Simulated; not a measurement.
# AuF6PS, r2SCAN: a self-consistent calculation at fixed positions

Program: an electronic-structure code (development build), plane waves with its own PAW datasets. The cell is a crystal's, with a point defect. It was generated, and needn't be a real material.

## Input

Lengths are in Å, energies in eV and positions fractional. Keys for the starting density, mixing and convergence are left out.

```yaml
crystal:
  lattice:
    - [0.000526, 3.972609, 3.990213]
    - [3.960871, 0.07496, 3.915779]
    - [3.95304, 3.890344, 0.082791]
  atoms:
    - { symbol: Au, position: [0.508675, 0.498171, 0.496191] }
    - { symbol: F, position: [0.802552, 0.206588, 0.188929] }
    - { symbol: F, position: [0.203472, 0.811721, 0.197644] }
    - { symbol: F, position: [0.202473, 0.802459, 0.799937] }
    - { symbol: F, position: [0.799017, 0.200089, 0.797852] }
    - { symbol: F, position: [0.198109, 0.211923, 0.780119] }
    - { symbol: F, position: [0.801431, 0.798081, 0.205011] }
    - { symbol: P, position: [0.010377, 0.993805, 0.991741] }
    - { symbol: S, position: [0.221338, 0.281581, 0.250464] }
kpoints:
  mp_grid: { grid: [4, 4, 4], shift: [0.0, 0.5, 0.5] }
magnetization:
  spin_polarized: false
scf:
  occupations: { method: fermi_dirac }
  lower_state_search: "off"
hamiltonian:
  pseudopotentials: { kind: paw }
  xc: r2scan
basis:
  ecutwfc: 500
```

## Result

- Free energy: -19681.5074 eV per cell, -2186.8342 eV per atom (its zero depends on the PAW datasets)
- Energy extrapolated to zero smearing: -19681.3838 eV per cell
- Valence electrons: 72
- k-points at the start of the run: 32
- Spin: not polarised

Electrons near each atom are the smooth valence density's integral over a sphere (radii in Å: Au 1.40, F 0.96, P 1.39, S 1.32). The spheres may overlap, only waves up to 11 Å⁻¹ are summed, and the values aren't ionic charges.

| Atom | Electrons |
|---|---|
| Au 1 | 17.57 |
| F 2 | 6.88 |
| F 3 | 6.92 |
| F 4 | 6.95 |
| F 5 | 6.92 |
| F 6 | 6.91 |
| F 7 | 6.91 |
| P 8 | 12.32 |
| S 9 | 4.86 |

Long-wave Fourier components of the smooth valence density, as its integral over the cell times exp(-iG·r), in electrons:

| h k l | d, Å | Re | Im |
|---|---|---|---|
| 1 1 1 | 4.588 | -0.44 | 4.42 |
| 1 0 0 | 4.587 | -0.01 | -3.49 |
| 0 1 0 | 4.471 | -1.74 | -4.53 |
| 0 0 1 | 4.459 | -1.23 | -3.99 |
| 0 1 1 | 3.957 | 27.4 | 1.24 |
| 1 1 0 | 3.909 | 26.9 | -1.38 |
| 1 0 1 | 3.892 | 27.0 | -0.34 |
| 2 1 1 | 2.815 | 8.02 | -0.59 |
| 1 2 1 | 2.784 | 7.88 | -0.75 |
| 1 0 -1 | 2.778 | 7.66 | -0.02 |
| 1 -1 0 | 2.777 | 7.77 | -0.04 |
| 1 1 2 | 2.772 | 7.85 | 0.67 |
| 0 1 -1 | 2.704 | 7.07 | -0.10 |
| 1 2 2 | 2.389 | -11.1 | -1.49 |

This state isn't known to be the ground state.
